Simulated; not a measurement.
# PtF6Zn, r2SCAN: a self-consistent calculation at fixed positions

Program: an electronic-structure code (development build), plane waves with its own PAW datasets. The cell is strained, with displaced atoms. It was generated, and needn't be a real material.

## Input

Lengths are in Å, energies in eV and positions fractional. Keys for the starting density, mixing and convergence are left out.

```yaml
crystal:
  lattice:
    - [2.533719, 4.440687, 0.002776]
    - [-2.52913, 4.438037, -0.037128]
    - [0.035383, -2.977922, 4.691934]
  atoms:
    - { symbol: Pt, position: [0.025011, 0.000945, 0.00986] }
    - { symbol: F, position: [0.227942, 0.636295, 0.741587] }
    - { symbol: F, position: [0.856793, 0.253168, 0.741866] }
    - { symbol: F, position: [0.641472, 0.862681, 0.748095] }
    - { symbol: F, position: [0.795024, 0.387682, 0.29542] }
    - { symbol: F, position: [0.127611, 0.776776, 0.234295] }
    - { symbol: F, position: [0.351247, 0.134465, 0.247139] }
    - { symbol: Zn, position: [0.524016, 0.506315, 0.497047] }
kpoints:
  mp_grid: { grid: [4, 4, 4], shift: [0.0, 0.5, 0.5] }
magnetization:
  spin_polarized: false
scf:
  occupations: { method: fermi_dirac }
  lower_state_search: "off"
hamiltonian:
  pseudopotentials: { kind: paw }
  xc: r2scan
basis:
  ecutwfc: 500
```

## Result

- Free energy: -20718.1991 eV per cell, -2589.7749 eV per atom (its zero depends on the PAW datasets)
- Energy extrapolated to zero smearing: -20718.1991 eV per cell
- Valence electrons: 72
- k-points at the start of the run: 32
- Spin: not polarised

Electrons near each atom are the smooth valence density's integral over a sphere (radii in Å: Pt 1.40, F 0.96, Zn 1.40). The spheres may overlap, only waves up to 11 Å⁻¹ are summed, and the values aren't ionic charges.

| Atom | Electrons |
|---|---|
| Pt 1 | 17.73 |
| F 2 | 6.75 |
| F 3 | 6.74 |
| F 4 | 6.75 |
| F 5 | 6.75 |
| F 6 | 6.82 |
| F 7 | 6.83 |
| Zn 8 | 11.79 |

Long-wave Fourier components of the smooth valence density, as the integral over the cell of the density times exp(-iG·r), in electrons:

| h k l | d, Å | Re | Im |
|---|---|---|---|
| 0 0 1 | 4.680 | 2.25 | -0.68 |
| 1 1 -1 | 4.242 | 6.54 | 1.27 |
| 1 0 0 | 4.210 | 6.81 | -0.49 |
| 0 1 0 | 4.174 | 3.95 | 0.93 |
| 0 1 -1 | 3.755 | 28.5 | 2.49 |
| 1 1 0 | 3.739 | 25.2 | -5.57 |
| 1 0 -1 | 3.712 | 27.9 | -3.41 |
| 1 1 -2 | 2.764 | 11.3 | -1.20 |
| 1 0 1 | 2.757 | 11.1 | -6.27 |
| 0 1 1 | 2.720 | 14.3 | -0.06 |
| 2 1 -1 | 2.556 | 5.03 | -5.01 |
| 1 2 -1 | 2.554 | 0.59 | -1.21 |
| 1 -1 0 | 2.531 | 3.26 | -3.18 |
| 0 1 -2 | 2.385 | -2.24 | 2.63 |

This state isn't known to be the ground state.
